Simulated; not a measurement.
# Sn4O4, PBEsol: a self-consistent calculation at fixed positions

Program: an electronic-structure code (development build), plane waves with its own PAW datasets. The cell is a known structure type with other elements put in, at an estimated volume, with no exact symmetry. It was generated, and needn't be a real material.

## Input

Lengths are in Å, energies in eV and positions fractional. Keys for the starting density, mixing and convergence are left out.

```yaml
crystal:
  lattice:
    - [2.40135565, 2.76693132, 0.01503724]
    - [2.43399249, -2.79546008, 0.00621267]
    - [-0.04725991, -0.0171557, -10.77284726]
  atoms:
    - { symbol: Sn, position: [0.019661, 0.016, 0.9803] }
    - { symbol: Sn, position: [0.040263, 0.95791, 0.494129] }
    - { symbol: Sn, position: [0.502146, 0.531558, 0.740535] }
    - { symbol: Sn, position: [0.568288, 0.450853, 0.234158] }
    - { symbol: O, position: [0.434359, 0.965474, 0.643006] }
    - { symbol: O, position: [0.627721, 0.099257, 0.121329] }
    - { symbol: O, position: [0.055623, 0.527549, 0.635303] }
    - { symbol: O, position: [0.911138, 0.445238, 0.123445] }
kpoints:
  mp_grid: { grid: [5, 5, 2], shift: [0.0, 0.5, 0.5] }
magnetization:
  spin_polarized: false
scf:
  occupations: { method: fermi_dirac }
  lower_state_search: "off"
hamiltonian:
  pseudopotentials: { kind: paw }
  xc: pbesol
basis:
  ecutwfc: 420
```

## Result

- Free energy: -26032.5883 eV per cell, -3254.0735 eV per atom (its zero depends on the PAW datasets)
- Energy extrapolated to zero smearing: -26032.5479 eV per cell
- Valence electrons: 80
- k-points at the start of the run: 25
- Spin: not polarised

Electrons near each atom are the smooth valence density's integral over a sphere (radii in Å: Sn 1.40, O 0.95). The spheres may overlap, only waves up to 11 Å⁻¹ are summed, and the values aren't ionic charges.

| Atom | Electrons |
|---|---|
| Sn 1 | 12.12 |
| Sn 2 | 12.10 |
| Sn 3 | 12.52 |
| Sn 4 | 13.25 |
| O 5 | 5.70 |
| O 6 | 5.84 |
| O 7 | 5.69 |
| O 8 | 5.89 |

Long-wave Fourier components of the smooth valence density, as its integral over the cell times exp(-iG·r), in electrons:

| h k l | d, Å | Re | Im |
|---|---|---|---|
| 0 0 1 | 10.773 | 1.30 | 2.09 |
| 0 0 2 | 5.386 | -1.74 | -21.5 |
| 0 1 0 | 3.671 | -0.47 | -2.02 |
| 1 0 0 | 3.628 | 1.25 | 2.88 |
| 0 0 3 | 3.591 | 0.43 | -0.18 |
| 0 1 -1 | 3.479 | 8.30 | -9.00 |
| 0 1 1 | 3.470 | -9.03 | -6.76 |
| 1 0 -1 | 3.447 | -10.3 | 8.59 |
| 1 0 1 | 3.429 | 10.4 | 7.33 |
| 0 1 -2 | 3.040 | 33.7 | -3.95 |
| 0 1 2 | 3.027 | 28.5 | 7.34 |
| 1 0 -2 | 3.021 | 28.2 | -9.68 |
| 1 0 2 | 2.997 | 34.5 | -1.59 |
| 1 -1 0 | 2.781 | 10.7 | -7.86 |

This state isn't known to be the ground state.
